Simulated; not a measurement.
# Co2Be2O8, PBEsol: a self-consistent calculation at fixed positions

Program: an electronic-structure code (development build), plane waves with its own PAW datasets. The cell is a known structure type with other elements put in, at an estimated volume. It was generated, and needn't be a real material.

## Input

Lengths are in Å, energies in eV and positions fractional. Keys for the starting density, mixing and convergence are left out.

```yaml
crystal:
  lattice:
    - [2.67742392, 4.02679898, 0.0]
    - [2.67742392, -4.02679898, 0.0]
    - [0.0, 0.0, -6.04310749]
  atoms:
    - { symbol: Co, position: [0.0, 0.0, 0.0] }
    - { symbol: Co, position: [0.0, 0.0, 0.5] }
    - { symbol: Be, position: [0.357, 0.643, 0.75] }
    - { symbol: Be, position: [0.643, 0.357, 0.25] }
    - { symbol: O, position: [0.24, 0.76, 0.967] }
    - { symbol: O, position: [0.76, 0.24, 0.467] }
    - { symbol: O, position: [0.76, 0.24, 0.033] }
    - { symbol: O, position: [0.24, 0.76, 0.533] }
    - { symbol: O, position: [0.722, 0.778, 0.75] }
    - { symbol: O, position: [0.278, 0.222, 0.25] }
    - { symbol: O, position: [0.778, 0.722, 0.25] }
    - { symbol: O, position: [0.222, 0.278, 0.75] }
kpoints:
  mp_grid: { grid: [4, 4, 3], shift: [0.5, 0.5, 0.5] }
magnetization:
  spin_polarized: false
scf:
  occupations: { method: fermi_dirac }
  lower_state_search: "off"
hamiltonian:
  pseudopotentials: { kind: paw }
  xc: pbesol
basis:
  ecutwfc: 420
```

## Result

- Free energy: -14842.0627 eV per cell, -1236.8386 eV per atom (its zero depends on the PAW datasets)
- Energy extrapolated to zero smearing: -14841.8327 eV per cell
- Valence electrons: 86
- k-points at the start of the run: 12
- Spin: not polarised

Electrons near each atom are the smooth valence density's integral over a sphere (radii in Å: Co 1.39, Be 1.31, O 0.95). The spheres may overlap, only waves up to 11 Å⁻¹ are summed, and the values aren't ionic charges.

| Atom | Electrons |
|---|---|
| Co 1 | 16.95 |
| Co 2 | 16.95 |
| Be 3 | 4.54 |
| Be 4 | 4.54 |
| O 5 | 5.43 |
| O 6 | 5.43 |
| O 7 | 5.43 |
| O 8 | 5.43 |
| O 9 | 5.52 |
| O 10 | 5.52 |
| O 11 | 5.52 |
| O 12 | 5.52 |

Long-wave Fourier components of the smooth valence density, as its integral over the cell times exp(-iG·r), in electrons:

| h k l | d, Å | Re | Im |
|---|---|---|---|
| 0 1 0 | 4.459 | 28.7 | 0.00 |
| 1 0 0 | 4.459 | 28.7 | 0.00 |
| 1 -1 0 | 4.027 | 26.2 | 0.00 |
| 0 1 1 | 3.588 | -5.05 | 0.00 |
| 0 1 -1 | 3.588 | 5.05 | 0.00 |
| 1 0 1 | 3.588 | 5.05 | 0.00 |
| 1 0 -1 | 3.588 | -5.05 | 0.00 |
| 1 -1 1 | 3.351 | -7.11 | 0.00 |
| 1 -1 -1 | 3.351 | 7.11 | 0.00 |
| 0 0 2 | 3.022 | 21.9 | 0.00 |
| 1 1 0 | 2.677 | 23.9 | 0.00 |
| 0 1 2 | 2.501 | 23.6 | 0.00 |
| 0 1 -2 | 2.501 | 23.6 | 0.00 |
| 1 0 2 | 2.501 | 23.6 | 0.00 |

This state isn't known to be the ground state.
